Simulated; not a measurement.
# I5Au2, r2SCAN: a self-consistent calculation at fixed positions

Program: an electronic-structure code (development build), plane waves with its own PAW datasets. The cell is a crystal's, with a point defect. It was generated, and needn't be a real material.

## Input

Lengths are in Å, energies in eV and positions fractional. Keys for the starting density, mixing and convergence are left out.

```yaml
crystal:
  lattice:
    - [6.827115, 0.093603, 0.036445]
    - [0.093603, 6.84997, -0.038399]
    - [0.036445, -0.038399, 7.080641]
  atoms:
    - { symbol: I, position: [0.294347, 0.984567, 0.496135] }
    - { symbol: I, position: [0.48277, 0.776477, 0.021176] }
    - { symbol: I, position: [0.729062, 0.989483, 0.481644] }
    - { symbol: I, position: [0.511838, 0.192037, 0.978886] }
    - { symbol: I, position: [0.971535, 0.476341, 0.746486] }
    - { symbol: Au, position: [0.024489, 0.018651, 0.003781] }
    - { symbol: Au, position: [0.501928, 0.519786, 0.550953] }
kpoints:
  mp_grid: { grid: [3, 3, 3], shift: [0.5, 0.5, 0.0] }
magnetization:
  spin_polarized: false
scf:
  occupations: { method: gaussian, width: 0.0855 }
  lower_state_search: "off"
hamiltonian:
  pseudopotentials: { kind: paw }
  xc: r2scan
basis:
  ecutwfc: 500
```

## Result

- Free energy: -63961.6762 eV per cell, -9137.3823 eV per atom (its zero depends on the PAW datasets)
- Energy extrapolated to zero smearing: -63961.6708 eV per cell
- Valence electrons: 123
- k-points at the start of the run: 14
- Spin: not polarised

Electrons near each atom are the smooth valence density's integral over a sphere (radii in Å: I 1.40, Au 1.40). The spheres may overlap, only waves up to 11 Å⁻¹ are summed, and the values aren't ionic charges.

| Atom | Electrons |
|---|---|
| I 1 | 14.94 |
| I 2 | 14.95 |
| I 3 | 14.95 |
| I 4 | 14.95 |
| I 5 | 14.93 |
| Au 6 | 17.45 |
| Au 7 | 17.45 |

Long-wave Fourier components of the smooth valence density, as its integral over the cell times exp(-iG·r), in electrons:

| h k l | d, Å | Re | Im |
|---|---|---|---|
| 0 0 1 | 7.080 | 0.30 | 18.2 |
| 0 1 0 | 6.848 | 23.0 | 1.13 |
| 1 0 0 | 6.825 | -21.4 | 0.25 |
| 0 1 -1 | 4.950 | 5.53 | 15.2 |
| 1 0 1 | 4.940 | 7.01 | 5.06 |
| 1 1 0 | 4.902 | 7.62 | -11.3 |
| 0 1 1 | 4.895 | 15.4 | -25.4 |
| 1 0 -1 | 4.888 | 10.2 | -11.9 |
| 1 -1 0 | 4.769 | 1.96 | 2.45 |
| 1 1 -1 | 4.031 | -1.43 | 5.37 |
| 1 1 1 | 4.029 | 3.44 | -9.92 |
| 1 -1 1 | 3.984 | 1.91 | -10.3 |
| 1 -1 -1 | 3.928 | -6.06 | 6.07 |
| 0 0 2 | 3.540 | 56.7 | -5.93 |

This state isn't known to be the ground state.
